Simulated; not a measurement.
# Ge2PrPt2, r2SCAN: a self-consistent calculation at fixed positions

Program: an electronic-structure code (development build), plane waves with its own PAW datasets. The cell is a known structure type with other elements put in, at an estimated volume. It was generated, and needn't be a real material.

## Input

Lengths are in Å, energies in eV and positions fractional. Keys for the starting density, mixing and convergence are left out.

```yaml
crystal:
  lattice:
    - [0.0, 4.198862, 0.0]
    - [4.198862, 0.0, 0.0]
    - [2.099431, 2.099431, -5.28528]
  atoms:
    - { symbol: Ge, position: [0.372, 0.372, 0.256] }
    - { symbol: Ge, position: [0.628, 0.628, 0.744] }
    - { symbol: Pr, position: [0.0, 0.0, 0.0] }
    - { symbol: Pt, position: [0.75, 0.25, 0.5] }
    - { symbol: Pt, position: [0.25, 0.75, 0.5] }
kpoints:
  mp_grid: { grid: [5, 5, 4], shift: [0.0, 0.0, 0.0] }
magnetization:
  spin_polarized: false
scf:
  occupations: { method: methfessel_paxton, width: 0.0882 }
  lower_state_search: standard
hamiltonian:
  pseudopotentials: { kind: paw }
  xc: r2scan
basis:
  ecutwfc: 500
```

## Result

- Free energy: -40630.7764 eV per cell, -8126.1553 eV per atom (its zero depends on the PAW datasets)
- Energy extrapolated to zero smearing: -40630.7744 eV per cell
- Valence electrons: 77
- k-points at the start of the run: 33
- Spin: not polarised

Electrons near each atom are the smooth valence density's integral over a sphere (radii in Å: Ge 1.40, Pr 1.40, Pt 1.40). The spheres may overlap, only waves up to 11 Å⁻¹ are summed, and the values aren't ionic charges.

| Atom | Electrons |
|---|---|
| Ge 1 | 13.41 |
| Ge 2 | 13.41 |
| Pr 3 | 10.33 |
| Pt 4 | 17.29 |
| Pt 5 | 17.29 |

Long-wave Fourier components of the smooth valence density, as the integral over the cell of the density times exp(-iG·r), in electrons:

| h k l | d, Å | Re | Im |
|---|---|---|---|
| 0 0 1 | 5.285 | -21.7 | 0.00 |
| 0 1 0 | 3.902 | -7.71 | 0.00 |
| 1 0 0 | 3.902 | -7.71 | 0.00 |
| 0 1 1 | 3.902 | -7.71 | 0.00 |
| 1 0 1 | 3.902 | -7.71 | 0.00 |
| 1 1 1 | 2.969 | 3.02 | 0.00 |
| 1 -1 0 | 2.969 | 3.02 | 0.00 |
| 0 1 2 | 2.699 | 18.2 | 0.00 |
| 0 1 -1 | 2.699 | 18.2 | 0.00 |
| 1 0 2 | 2.699 | 18.2 | 0.00 |
| 1 0 -1 | 2.699 | 18.2 | 0.00 |
| 0 0 2 | 2.643 | 5.60 | 0.00 |
| 1 1 0 | 2.589 | 22.3 | 0.00 |
| 1 1 2 | 2.589 | 22.3 | 0.00 |

This state isn't known to be the ground state. Spin polarisation was switched off, and a magnetic state may lie much lower.
